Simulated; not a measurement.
# YTl6Ge6, r2SCAN: a self-consistent calculation at fixed positions

Program: an electronic-structure code (development build), plane waves with its own PAW datasets. The cell is a known structure type with other elements put in, then strained and with its atoms displaced. It was generated, and needn't be a real material.

## Input

Lengths are in Å, energies in eV and positions fractional. Keys for the starting density, mixing and convergence are left out.

```yaml
crystal:
  lattice:
    - [6.014142, -0.001025, -0.004101]
    - [-3.007959, 5.181368, -0.002088]
    - [-0.006401, -0.00746, 9.366112]
  atoms:
    - { symbol: "Y", position: [0.045332, 0.995813, 0.975361] }
    - { symbol: Tl, position: [0.441172, 0.969718, 0.238634] }
    - { symbol: Tl, position: [0.485326, 0.498993, 0.283701] }
    - { symbol: Tl, position: [0.973925, 0.50897, 0.240085] }
    - { symbol: Tl, position: [0.019025, 0.502746, 0.740375] }
    - { symbol: Tl, position: [0.497839, 0.485944, 0.747443] }
    - { symbol: Tl, position: [0.441855, 0.99295, 0.783145] }
    - { symbol: Ge, position: [0.347839, 0.698205, 0.495566] }
    - { symbol: Ge, position: [0.72582, 0.3692, 0.519968] }
    - { symbol: Ge, position: [0.347602, 0.703826, 0.999035] }
    - { symbol: Ge, position: [0.646077, 0.342133, 0.996914] }
    - { symbol: Ge, position: [0.034785, 0.997583, 0.323591] }
    - { symbol: Ge, position: [0.018399, 0.024013, 0.666256] }
kpoints:
  mp_grid: { grid: [4, 4, 2], shift: [0.0, 0.0, 0.5] }
magnetization:
  spin_polarized: false
scf:
  occupations: { method: fermi_dirac, width: 0.1236 }
  lower_state_search: "off"
hamiltonian:
  pseudopotentials: { kind: paw }
  xc: r2scan
basis:
  ecutwfc: 500
```

## Result

- Free energy: -98419.6594 eV per cell, -7570.7430 eV per atom (its zero depends on the PAW datasets)
- Energy extrapolated to zero smearing: -98419.4936 eV per cell
- Valence electrons: 173
- k-points at the start of the run: 16
- Spin: not polarised

Electrons near each atom are the smooth valence density's integral over a sphere (radii in Å: Y 1.40, Tl 1.40, Ge 1.40). The spheres may overlap, only waves up to 11 Å⁻¹ are summed, and the values aren't ionic charges.

| Atom | Electrons |
|---|---|
| Y 1 | 8.80 |
| Tl 2 | 11.56 |
| Tl 3 | 11.47 |
| Tl 4 | 11.47 |
| Tl 5 | 11.54 |
| Tl 6 | 11.50 |
| Tl 7 | 11.63 |
| Ge 8 | 12.76 |
| Ge 9 | 12.78 |
| Ge 10 | 12.97 |
| Ge 11 | 12.89 |
| Ge 12 | 12.74 |
| Ge 13 | 12.73 |

Long-wave Fourier components of the smooth valence density, as its integral over the cell times exp(-iG·r), in electrons:

| h k l | d, Å | Re | Im |
|---|---|---|---|
| 0 0 1 | 9.366 | -2.07 | 2.80 |
| 1 -1 0 | 5.202 | -14.2 | -12.7 |
| 1 0 0 | 5.201 | -10.9 | -12.6 |
| 0 1 0 | 5.181 | -10.7 | 4.81 |
| 0 0 2 | 4.683 | -15.6 | 3.73 |
| 1 0 -1 | 4.551 | -8.73 | -3.83 |
| 1 -1 -1 | 4.548 | -4.55 | -5.39 |
| 1 -1 1 | 4.547 | -6.81 | -3.84 |
| 1 0 1 | 4.543 | -10.2 | -2.42 |
| 0 1 -1 | 4.537 | -2.61 | 0.68 |
| 0 1 1 | 4.530 | 8.70 | -0.37 |
| 1 0 -2 | 3.483 | -17.2 | 13.6 |
| 1 -1 -2 | 3.481 | -14.1 | -1.99 |
| 1 -1 2 | 3.480 | -12.1 | 7.76 |

This state isn't known to be the ground state.
